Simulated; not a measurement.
# Si2Hg, PBE: a self-consistent calculation at fixed positions

Program: an electronic-structure code (development build), plane waves with its own PAW datasets. The cell is a known structure type with other elements put in, at an estimated volume. It was generated, and needn't be a real material.

## Input

Lengths are in Å, energies in eV and positions fractional. Keys for the starting density, mixing and convergence are left out.

```yaml
crystal:
  lattice:
    - [1.939201, 3.358789, 0.0]
    - [-1.939201, 3.358789, 0.0]
    - [0.0, 0.0, 4.154891]
  atoms:
    - { symbol: Si, position: [0.3333, 0.3334, 0.5] }
    - { symbol: Si, position: [0.6666, 0.6667, 0.5] }
    - { symbol: Hg, position: [0.0, 0.0, 0.0] }
kpoints:
  mp_grid: { grid: [5, 5, 4], shift: [0.0, 0.0, 0.0] }
magnetization:
  spin_polarized: false
scf:
  occupations: { method: gaussian, width: 0.271 }
  lower_state_search: "off"
hamiltonian:
  pseudopotentials: { kind: paw }
  xc: pbe
basis:
  ecutwfc: 420
```

## Result

- Free energy: -15083.4002 eV per cell, -5027.8001 eV per atom (its zero depends on the PAW datasets)
- Energy extrapolated to zero smearing: -15083.3767 eV per cell
- Valence electrons: 28
- k-points at the start of the run: 27
- Spin: not polarised

Electrons near each atom are the smooth valence density's integral over a sphere (radii in Å: Si 1.40, Hg 1.40). The spheres may overlap, only waves up to 11 Å⁻¹ are summed, and the values aren't ionic charges.

| Atom | Electrons |
|---|---|
| Si 1 | 3.67 |
| Si 2 | 3.67 |
| Hg 3 | 18.62 |

Long-wave Fourier components of the smooth valence density, as its integral over the cell times exp(-iG·r), in electrons:

| h k l | d, Å | Re | Im |
|---|---|---|---|
| 0 0 1 | 4.155 | 11.3 | 0.00 |
| 0 1 0 | 3.359 | 12.2 | 0.00 |
| 1 0 0 | 3.359 | 12.2 | 0.00 |
| 1 1 0 | 3.359 | 12.2 | 0.00 |
| 0 1 1 | 2.612 | 11.7 | 0.00 |
| 0 1 -1 | 2.612 | 11.7 | 0.00 |
| 1 0 1 | 2.612 | 11.7 | 0.00 |
| 1 0 -1 | 2.612 | 11.7 | 0.00 |
| 1 1 1 | 2.612 | 11.7 | 0.00 |
| 1 1 -1 | 2.612 | 11.7 | 0.00 |
| 0 0 2 | 2.077 | 8.67 | 0.00 |
| 1 -1 0 | 1.939 | 7.16 | 0.00 |
| 1 2 0 | 1.939 | 7.16 | 0.00 |
| 2 1 0 | 1.939 | 7.16 | 0.00 |

This state isn't known to be the ground state.
